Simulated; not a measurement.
# H8Cl2N4Co, r2SCAN: a self-consistent calculation at fixed positions

Program: an electronic-structure code (development build), plane waves with its own PAW datasets. The cell is a known structure type with other elements put in, then strained and with its atoms displaced. It was generated, and needn't be a real material.

## Input

Lengths are in Å, energies in eV and positions fractional. Keys for the starting density, mixing and convergence are left out.

```yaml
crystal:
  lattice:
    - [4.342484, 3.827112, -0.010764]
    - [4.267421, -3.741908, -0.061721]
    - [1.091111, -0.015122, -4.028691]
  atoms:
    - { symbol: H, position: [0.329515, 0.0007, 0.465171] }
    - { symbol: H, position: [0.010432, 0.675341, 0.527756] }
    - { symbol: H, position: [0.675783, 0.99437, 0.534867] }
    - { symbol: H, position: [0.993569, 0.330676, 0.460427] }
    - { symbol: Cl, position: [0.281446, 0.283717, 0.997258] }
    - { symbol: Cl, position: [0.704003, 0.716307, 0.005088] }
    - { symbol: "N", position: [0.237928, 0.860396, 0.614136] }
    - { symbol: "N", position: [0.148626, 0.762218, 0.384737] }
    - { symbol: "N", position: [0.757346, 0.146134, 0.384993] }
    - { symbol: "N", position: [0.857905, 0.237048, 0.625145] }
    - { symbol: H, position: [0.392766, 0.728071, 0.662555] }
    - { symbol: H, position: [0.264184, 0.610053, 0.330462] }
    - { symbol: H, position: [0.613535, 0.274738, 0.331648] }
    - { symbol: H, position: [0.732971, 0.388279, 0.668167] }
    - { symbol: Co, position: [0.003219, 0.006472, 0.003924] }
kpoints:
  mp_grid: { grid: [3, 3, 5], shift: [0.0, 0.0, 0.5] }
magnetization:
  spin_polarized: false
scf:
  occupations: { method: fermi_dirac, width: 0.0263 }
  lower_state_search: "off"
hamiltonian:
  pseudopotentials: { kind: paw }
  xc: r2scan
basis:
  ecutwfc: 500
```

## Result

- Free energy: -8969.2349 eV per cell, -597.9490 eV per atom (its zero depends on the PAW datasets)
- Energy extrapolated to zero smearing: -8969.2260 eV per cell
- Valence electrons: 59
- k-points at the start of the run: 23
- Spin: not polarised

Electrons near each atom are the smooth valence density's integral over a sphere (radii in Å: H 0.66, Cl 1.28, N 1.02, Co 1.39). The spheres may overlap, only waves up to 11 Å⁻¹ are summed, and the values aren't ionic charges.

| Atom | Electrons |
|---|---|
| H 1 | 0.94 |
| H 2 | 0.98 |
| H 3 | 0.90 |
| H 4 | 0.91 |
| Cl 5 | 6.27 |
| Cl 6 | 6.24 |
| N 7 | 5.47 |
| N 8 | 5.55 |
| N 9 | 5.42 |
| N 10 | 5.41 |
| H 11 | 0.81 |
| H 12 | 0.89 |
| H 13 | 0.89 |
| H 14 | 0.87 |
| Co 15 | 16.61 |

Long-wave Fourier components of the smooth valence density, as its integral over the cell times exp(-iG·r), in electrons:

| h k l | d, Å | Re | Im |
|---|---|---|---|
| 1 0 0 | 5.653 | 18.0 | -0.53 |
| 0 1 0 | 5.527 | 18.5 | -0.69 |
| 1 1 0 | 4.145 | 19.4 | -1.44 |
| 0 0 1 | 4.019 | 8.24 | -0.32 |
| 1 -1 0 | 3.784 | 8.76 | 0.65 |
| 0 1 1 | 3.590 | 8.56 | -0.89 |
| 1 0 1 | 3.583 | 8.16 | -0.27 |
| 1 1 1 | 3.376 | 3.70 | -1.35 |
| 1 0 -1 | 3.036 | 7.03 | -0.02 |
| 0 1 -1 | 2.992 | 6.66 | -0.46 |
| 2 0 0 | 2.826 | -1.91 | -1.18 |
| 1 -1 -1 | 2.773 | 26.8 | 0.90 |
| 0 2 0 | 2.764 | -1.67 | -0.89 |
| 1 -1 1 | 2.737 | 26.2 | 0.43 |

This state isn't known to be the ground state.
